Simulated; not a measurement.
# Ag5S4PCl2, r2SCAN with spin-orbit coupling: a self-consistent calculation at fixed positions

Program: an electronic-structure code (development build), plane waves with its own PAW datasets. The cell is strained, with displaced atoms. It was generated, and needn't be a real material.

## Input

Lengths are in Å, energies in eV and positions fractional. Keys for the starting density, mixing and convergence are left out.

```yaml
crystal:
  lattice:
    - [-7.443656, -0.241109, 0.109074]
    - [-0.092361, 0.068262, 6.294989]
    - [0.134814, 5.777165, 3.20801]
  atoms:
    - { symbol: Ag, position: [0.505486, 0.398598, 0.008872] }
    - { symbol: Ag, position: [0.80124, 0.677821, 0.373133] }
    - { symbol: Ag, position: [0.227287, 0.072661, 0.592377] }
    - { symbol: Ag, position: [0.211497, 0.676626, 0.360691] }
    - { symbol: Ag, position: [0.776782, 0.074027, 0.619134] }
    - { symbol: S, position: [0.99148, 0.396811, 0.69523] }
    - { symbol: S, position: [0.983017, 0.127597, 0.295471] }
    - { symbol: P, position: [0.016143, 0.480192, 0.967734] }
    - { symbol: S, position: [0.206519, 0.642402, 0.038333] }
    - { symbol: S, position: [0.782096, 0.657867, 0.991301] }
    - { symbol: Cl, position: [0.499691, 0.944857, 0.353978] }
    - { symbol: Cl, position: [0.513455, 0.27685, 0.654468] }
kpoints:
  mp_grid: { grid: [3, 4, 3], shift: [0.0, 0.0, 0.5] }
magnetization:
  noncollinear: true
  spin_orbit: true
scf:
  occupations: { method: cold, width: 0.098 }
hamiltonian:
  pseudopotentials: { kind: paw_fr }
  xc: r2scan
basis:
  ecutwfc: 500
```

## Result

- Free energy: -44532.0366 eV per cell, -3711.0030 eV per atom (its zero depends on the PAW datasets)
- Energy extrapolated to zero smearing: -44532.0366 eV per cell
- Valence electrons: 138
- k-points at the start of the run: 19
- Spin: spinor wavefunctions, with every site's spin moment under 0.01 μB

Electrons near each atom are the smooth valence density's integral over a sphere (radii in Å: Ag 1.40, S 1.32, P 1.39, Cl 1.28). The spheres may overlap, only waves up to 11 Å⁻¹ are summed, and the values aren't ionic charges.

| Atom | Electrons |
|---|---|
| Ag 1 | 17.87 |
| Ag 2 | 18.00 |
| Ag 3 | 17.91 |
| Ag 4 | 18.03 |
| Ag 5 | 18.03 |
| S 6 | 5.45 |
| S 7 | 5.35 |
| P 8 | 5.36 |
| S 9 | 5.70 |
| S 10 | 5.46 |
| Cl 11 | 6.20 |
| Cl 12 | 6.25 |

Long-wave Fourier components of the smooth valence density, as its integral over the cell times exp(-iG·r), in electrons:

| h k l | d, Å | Re | Im |
|---|---|---|---|
| 1 0 0 | 7.430 | 2.08 | 1.23 |
| 0 0 1 | 5.733 | -28.8 | -5.29 |
| 0 1 1 | 5.570 | -1.13 | 10.8 |
| 0 1 0 | 5.464 | -3.19 | 2.30 |
| 1 0 -1 | 4.687 | -12.6 | 3.49 |
| 1 1 0 | 4.527 | 5.75 | 14.3 |
| 1 -1 -1 | 4.466 | 11.5 | -8.77 |
| 1 1 1 | 4.447 | 13.0 | 11.0 |
| 1 0 1 | 4.404 | -21.0 | -1.43 |
| 1 -1 0 | 4.287 | 3.50 | -13.5 |
| 2 0 0 | 3.715 | -25.2 | 1.09 |
| 0 1 2 | 3.300 | -49.9 | -31.4 |
| 0 1 -1 | 3.234 | -57.1 | -24.0 |
| 2 0 -1 | 3.213 | 37.9 | -4.33 |

This state isn't known to be the ground state.
